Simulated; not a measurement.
# S2TaCu, a composed functional: a self-consistent calculation at fixed positions

Program: an electronic-structure code (development build), plane waves with its own PAW datasets. The cell is a known structure type with other elements put in, at an estimated volume. It was generated, and needn't be a real material.

## Input

Lengths are in Å, energies in eV and positions fractional. Keys for the starting density, mixing and convergence are left out.

```yaml
crystal:
  lattice:
    - [3.56805238, 0.0, 0.0]
    - [-1.78402619, 3.09002605, 0.0]
    - [-1.78402619, 1.03000868, 6.28874736]
  atoms:
    - { symbol: S, position: [0.0, 0.0, 0.0], spin: 0.0 }
    - { symbol: S, position: [0.13, 0.87, 0.39], spin: 0.0 }
    - { symbol: Ta, position: [0.74, 0.26, 0.22], spin: 0.0 }
    - { symbol: Cu, position: [0.26, 0.74, 0.78], spin: 1.0 }
kpoints:
  mp_grid: { grid: [4, 4, 2], shift: [0, 0, 0] }
magnetization:
  spin_polarized: true
scf:
  occupations: { method: fermi_dirac }
hamiltonian:
  pseudopotentials: { kind: paw }
  xc:
    exchange: pbe
    correlation: pbe
    exx: [{ coeff: 0.279, omega: 0.84 }, { coeff: 0.032 }]
basis:
  ecutwfc: 420
```

## Result

The hybrid ran on the mesh above. Its free energy and density were then corrected to a 6×6×3 mesh, by adding the change that a PBE run showed between the two meshes.

- Free energy: -18362.7806 eV per cell, -4590.6951 eV per atom (its zero depends on the PAW datasets)
- Valence electrons: 44
- k-points at the start of the run: 14
- Spin: collinear, with every site's spin moment under 0.01 μB

Electrons near each atom are the smooth valence density's integral over a sphere (radii in Å: S 1.32, Ta 1.40, Cu 1.40). The spheres may overlap, only waves up to 11 Å⁻¹ are summed, and the values aren't ionic charges.

| Atom | Electrons |
|---|---|
| S 1 | 5.73 |
| S 2 | 5.90 |
| Ta 3 | 11.61 |
| Cu 4 | 18.35 |

Long-wave Fourier components of the smooth valence density, as its integral over the cell times exp(-iG·r), in electrons:

| h k l | d, Å | Re | Im |
|---|---|---|---|
| 0 0 1 | 6.289 | 6.44 | 3.59 |
| 0 0 2 | 3.144 | -16.9 | 5.71 |
| 1 -1 -1 | 3.049 | 3.23 | 9.97 |
| 0 1 0 | 3.049 | 3.23 | 9.97 |
| 1 0 0 | 3.049 | 3.23 | -9.97 |
| 1 -1 0 | 2.937 | -18.4 | -1.52 |
| 0 1 1 | 2.937 | -18.4 | -1.52 |
| 1 0 -1 | 2.937 | -18.4 | 1.52 |
| 0 1 -1 | 2.585 | 18.4 | 1.80 |
| 1 -1 -2 | 2.585 | 18.4 | 1.80 |
| 1 0 1 | 2.585 | 18.4 | -1.80 |
| 0 1 2 | 2.391 | -4.86 | -6.58 |
| 1 0 -2 | 2.391 | -4.86 | 6.58 |
| 1 -1 1 | 2.391 | -4.86 | -6.57 |

This state isn't known to be the ground state.
